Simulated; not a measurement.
# Cd2Cr4O8, RPBE +U: a self-consistent calculation at fixed positions

Program: an electronic-structure code (development build), plane waves with its own PAW datasets. The cell is a slab in vacuum. It was generated, and needn't be a real material.

## Input

Lengths are in Å, energies in eV and positions fractional. Keys for the starting density, mixing and convergence are left out.

```yaml
crystal:
  lattice:
    - [6.026832, 0.0, 0.0]
    - [3.074536, -5.207848, 0.0]
    - [0.0, 0.0, 15.559209]
  atoms:
    - { symbol: Cd, position: [0.09195, 0.086915, 0.085252], spin: 0.0 }
    - { symbol: Cd, position: [0.405257, 0.427693, 0.166094], spin: 0.0 }
    - { symbol: Cr, position: [0.902404, 0.944916, 0.279319], spin: 3.0 }
    - { symbol: Cr, position: [0.755559, 0.748525, 0.116103], spin: 3.0 }
    - { symbol: Cr, position: [0.417075, 0.931893, 0.280952], spin: 3.0 }
    - { symbol: Cr, position: [0.943248, 0.424947, 0.290123], spin: 3.0 }
    - { symbol: O, position: [0.612677, 0.624829, 0.202465], spin: 0.0 }
    - { symbol: O, position: [0.107731, 0.077668, 0.218311], spin: 0.0 }
    - { symbol: O, position: [0.033298, 0.620279, 0.207558], spin: 0.0 }
    - { symbol: O, position: [0.881944, 0.461416, 0.038194], spin: 0.0 }
    - { symbol: O, position: [0.395522, 0.447702, 0.028944], spin: 0.0 }
    - { symbol: O, position: [0.890092, 0.895822, 0.033478], spin: 0.0 }
    - { symbol: O, position: [0.587988, 0.064813, 0.201106], spin: 0.0 }
    - { symbol: O, position: [0.480406, 0.881736, 0.039919], spin: 0.0 }
kpoints:
  mp_grid: { grid: [4, 4, 1], shift: [0.5, 0.5, 0.0] }
magnetization:
  spin_polarized: true
scf:
  occupations: { method: fermi_dirac }
hamiltonian:
  pseudopotentials: { kind: paw }
  xc: rpbe
  hubbard:
    projectors: all-electron-ortho-atomic
    sites: [{ species: Cr, l: d, u_eff: 2.3 }]
basis:
  ecutwfc: 420
```

## Result

- Free energy: -34590.4187 eV per cell, -2470.7442 eV per atom (its zero depends on the PAW datasets)
- Energy extrapolated to zero smearing: -34590.3209 eV per cell
- Valence electrons: 144
- k-points at the start of the run: 8
- Spin: collinear
- Total spin moment of the cell: about 12.0 μB

Electrons near each atom are the smooth valence density's integral over a sphere (radii in Å: Cd 1.40, Cr 1.40, O 0.95). The spheres may overlap, only waves up to 11 Å⁻¹ are summed, and the values aren't ionic charges. The spin moments are the program's own, from other spheres that don't overlap.

| Atom | Electrons | Spin moment, μB |
|---|---|---|
| Cd 1 | 18.92 | -0.04 |
| Cd 2 | 19.13 | -0.01 |
| Cr 3 | 13.27 | 3.08 |
| Cr 4 | 14.22 | 1.95 |
| Cr 5 | 13.49 | 2.78 |
| Cr 6 | 13.13 | 3.13 |
| O 7 | 5.70 | -0.07 |
| O 8 | 5.74 | -0.11 |
| O 9 | 5.76 | -0.05 |
| O 10 | 5.46 | -0.60 |
| O 11 | 5.23 | -1.21 |
| O 12 | 5.41 | -0.69 |
| O 13 | 5.75 | -0.06 |
| O 14 | 5.48 | -0.59 |

Long-wave Fourier components of the smooth valence density, as the integral over the cell of the density times exp(-iG·r), in electrons:

| h k l | d, Å | Re | Im |
|---|---|---|---|
| 0 0 1 | 15.559 | 58.1 | -104 |
| 0 0 2 | 7.780 | -33.1 | -51.0 |
| 1 1 0 | 5.243 | -10.1 | -9.30 |
| 0 1 0 | 5.208 | 10.3 | 5.87 |
| 1 0 0 | 5.190 | 10.4 | 3.06 |
| 0 0 3 | 5.186 | -2.25 | 3.83 |
| 1 1 1 | 4.968 | -4.44 | 6.66 |
| 1 1 -1 | 4.968 | 5.35 | -10.9 |
| 0 1 1 | 4.939 | 5.47 | -5.13 |
| 0 1 -1 | 4.939 | -2.69 | 8.90 |
| 1 0 1 | 4.923 | 3.25 | -7.25 |
| 1 0 -1 | 4.923 | -1.22 | 5.02 |
| 1 1 2 | 4.348 | 9.14 | -6.10 |
| 1 1 -2 | 4.348 | 2.49 | -1.67 |

This state isn't known to be the ground state.
